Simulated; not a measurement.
# Se2CrCu, PBE +U with spin-orbit coupling: a self-consistent calculation at fixed positions

Program: an electronic-structure code (development build), plane waves with its own PAW datasets. The cell matches entry 1537382 of the Crystallography Open Database, at 0.979 times its volume per atom.

## Input

Lengths are in Å, energies in eV and positions fractional. Keys for the starting density, mixing and convergence are left out.

```yaml
crystal:
  lattice:
    - [3.642564, 0.0, 0.0]
    - [-1.821282, 3.154556, 0.0]
    - [-1.821282, 1.051519, 6.420076]
  atoms:
    - { symbol: Se, position: [0.0, 0.0, 0.0] }
    - { symbol: Se, position: [0.13, 0.87, 0.39] }
    - { symbol: Cr, position: [0.74, 0.26, 0.22], spin: 3, spin_axis: [-0.01118, 0.78051, 0.62504] }
    - { symbol: Cu, position: [0.26, 0.74, 0.78], spin: 1, spin_axis: [-0.01118, 0.78051, 0.62504] }
kpoints:
  mp_grid: { grid: [6, 6, 3], shift: [0.5, 0.5, 0.5] }
magnetization:
  noncollinear: true
  spin_orbit: true
scf:
  occupations: { method: fermi_dirac, width: 0.0192 }
hamiltonian:
  pseudopotentials: { kind: paw_fr }
  xc: pbe
  hubbard:
    projectors: all-electron-ortho-atomic
    sites:
      - { species: Cr, l: d, u_eff: 2.95 }
      - { species: Cu, l: d, u_eff: 5.53 }
basis:
  ecutwfc: 420
```

## Result

- Free energy: -20939.1691 eV per cell, -5234.7923 eV per atom (its zero depends on the PAW datasets)
- Energy extrapolated to zero smearing: -20939.1685 eV per cell
- Valence electrons: 65
- k-points at the start of the run: 108
- Spin: spinor wavefunctions
- Total spin moment of the cell: about (1.6, 2.7, 0.0) μB

Electrons near each atom are the smooth valence density's integral over a sphere (radii in Å: Se 1.40, Cr 1.40, Cu 1.40). The spheres may overlap, only waves up to 11 Å⁻¹ are summed, and the values aren't ionic charges. The spin moments are the program's own, under a smooth weight round each atom that overlaps its neighbours', so an atom can show some of a neighbour's spin and they needn't add up to the total.

| Atom | Electrons | Spin moment (x, y, z), μB |
|---|---|---|
| Se 1 | 15.36 | -0.04, -0.07, 0.00 |
| Se 2 | 15.42 | -0.04, -0.07, 0.00 |
| Cr 3 | 13.64 | 1.54, 2.63, 0.00 |
| Cu 4 | 18.45 | -0.02, -0.04, 0.00 |

Eigenvalues of the Hubbard occupation matrices (spin and orbital together):

- Cr 3 3d: 0.04 0.09 0.09 0.23 0.23 0.68 0.69 0.95 0.96 0.98
- Cu 4 3d: 0.98 0.98 0.98 0.99 0.99 0.99 1.00 1.00 1.00 1.00

Long-wave Fourier components of the smooth valence density, as its integral over the cell times exp(-iG·r), in electrons:

| h k l | d, Å | Re | Im |
|---|---|---|---|
| 0 0 1 | 6.420 | 8.99 | -4.14 |
| 0 0 2 | 3.210 | -9.61 | 13.1 |
| 0 1 0 | 3.113 | 17.2 | 13.3 |
| 1 0 0 | 3.113 | 17.2 | -13.3 |
| 1 -1 -1 | 3.113 | 17.2 | 13.3 |
| 0 1 1 | 2.998 | -13.6 | -10.2 |
| 1 0 -1 | 2.998 | -13.6 | 10.2 |
| 1 -1 0 | 2.998 | -13.6 | -10.2 |
| 0 1 -1 | 2.639 | 21.7 | 0.06 |
| 1 0 1 | 2.639 | 21.7 | -0.06 |
| 1 -1 -2 | 2.639 | 21.7 | 0.06 |
| 0 1 2 | 2.441 | -2.71 | 2.75 |
| 1 0 -2 | 2.441 | -2.71 | -2.75 |
| 1 -1 1 | 2.441 | -2.71 | 2.75 |

This state isn't known to be the ground state.
